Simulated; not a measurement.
# Rh5B4La2, PBE: a self-consistent calculation at fixed positions

Program: an electronic-structure code (development build), plane waves with its own PAW datasets. The cell is strained, with displaced atoms. It was generated, and needn't be a real material.

## Input

Lengths are in Å, energies in eV and positions fractional. Keys for the starting density, mixing and convergence are left out.

```yaml
crystal:
  lattice:
    - [-5.743962, 0.007121, 0.03699]
    - [2.833941, 0.070808, 5.564579]
    - [2.865548, 4.982212, 0.046832]
  atoms:
    - { symbol: Rh, position: [0.245657, 0.458825, 0.520253] }
    - { symbol: Rh, position: [0.728226, 0.476837, 0.485727] }
    - { symbol: B, position: [0.47664, 0.25956, 0.714659] }
    - { symbol: B, position: [0.790395, 0.30272, 0.311978] }
    - { symbol: B, position: [0.531128, 0.746708, 0.319076] }
    - { symbol: B, position: [0.241799, 0.804556, 0.711292] }
    - { symbol: La, position: [0.227888, 0.314038, 0.986368] }
    - { symbol: La, position: [0.830836, 0.661498, 0.004173] }
    - { symbol: Rh, position: [0.993275, 0.99812, 0.509786] }
    - { symbol: Rh, position: [0.515544, 0.99672, 0.53449] }
    - { symbol: Rh, position: [0.521836, 0.004399, 0.008507] }
kpoints:
  mp_grid: { grid: [4, 3, 4], shift: [0.5, 0.5, 0.5] }
magnetization:
  spin_polarized: false
scf:
  occupations: { method: fermi_dirac }
  lower_state_search: "off"
hamiltonian:
  pseudopotentials: { kind: paw }
  xc: pbe
basis:
  ecutwfc: 420
```

## Result

- Free energy: -45142.2414 eV per cell, -4103.8401 eV per atom (its zero depends on the PAW datasets)
- Energy extrapolated to zero smearing: -45142.1696 eV per cell
- Valence electrons: 119
- k-points at the start of the run: 24
- Spin: not polarised

Electrons near each atom are the smooth valence density's integral over a sphere (radii in Å: Rh 1.40, B 1.15, La 1.40). The spheres may overlap, only waves up to 11 Å⁻¹ are summed, and the values aren't ionic charges.

| Atom | Electrons |
|---|---|
| Rh 1 | 16.77 |
| Rh 2 | 16.77 |
| B 3 | 3.24 |
| B 4 | 3.26 |
| B 5 | 2.87 |
| B 6 | 3.22 |
| La 7 | 8.42 |
| La 8 | 8.37 |
| Rh 9 | 16.56 |
| Rh 10 | 16.48 |
| Rh 11 | 16.85 |

Long-wave Fourier components of the smooth valence density, as its integral over the cell times exp(-iG·r), in electrons:

| h k l | d, Å | Re | Im |
|---|---|---|---|
| 0 1 0 | 5.581 | 7.91 | -6.44 |
| 0 0 1 | 4.984 | -30.4 | 4.42 |
| 1 0 0 | 4.591 | -14.5 | 2.96 |
| 1 -1 -1 | 4.545 | -7.76 | -2.27 |
| 1 0 -1 | 4.539 | -15.3 | 0.66 |
| 1 -1 0 | 4.508 | -4.58 | -0.30 |
| 0 1 1 | 3.767 | 8.01 | 7.14 |
| 0 1 -1 | 3.670 | 6.24 | 0.34 |
| 1 1 0 | 3.017 | -16.4 | 2.82 |
| 1 -2 -1 | 2.982 | -14.5 | 4.31 |
| 1 1 -1 | 2.977 | -13.7 | 3.52 |
| 1 -2 0 | 2.946 | -18.6 | 5.98 |
| 2 -1 -1 | 2.872 | -20.3 | -5.17 |
| 1 0 1 | 2.808 | -1.41 | -1.73 |

This state isn't known to be the ground state.
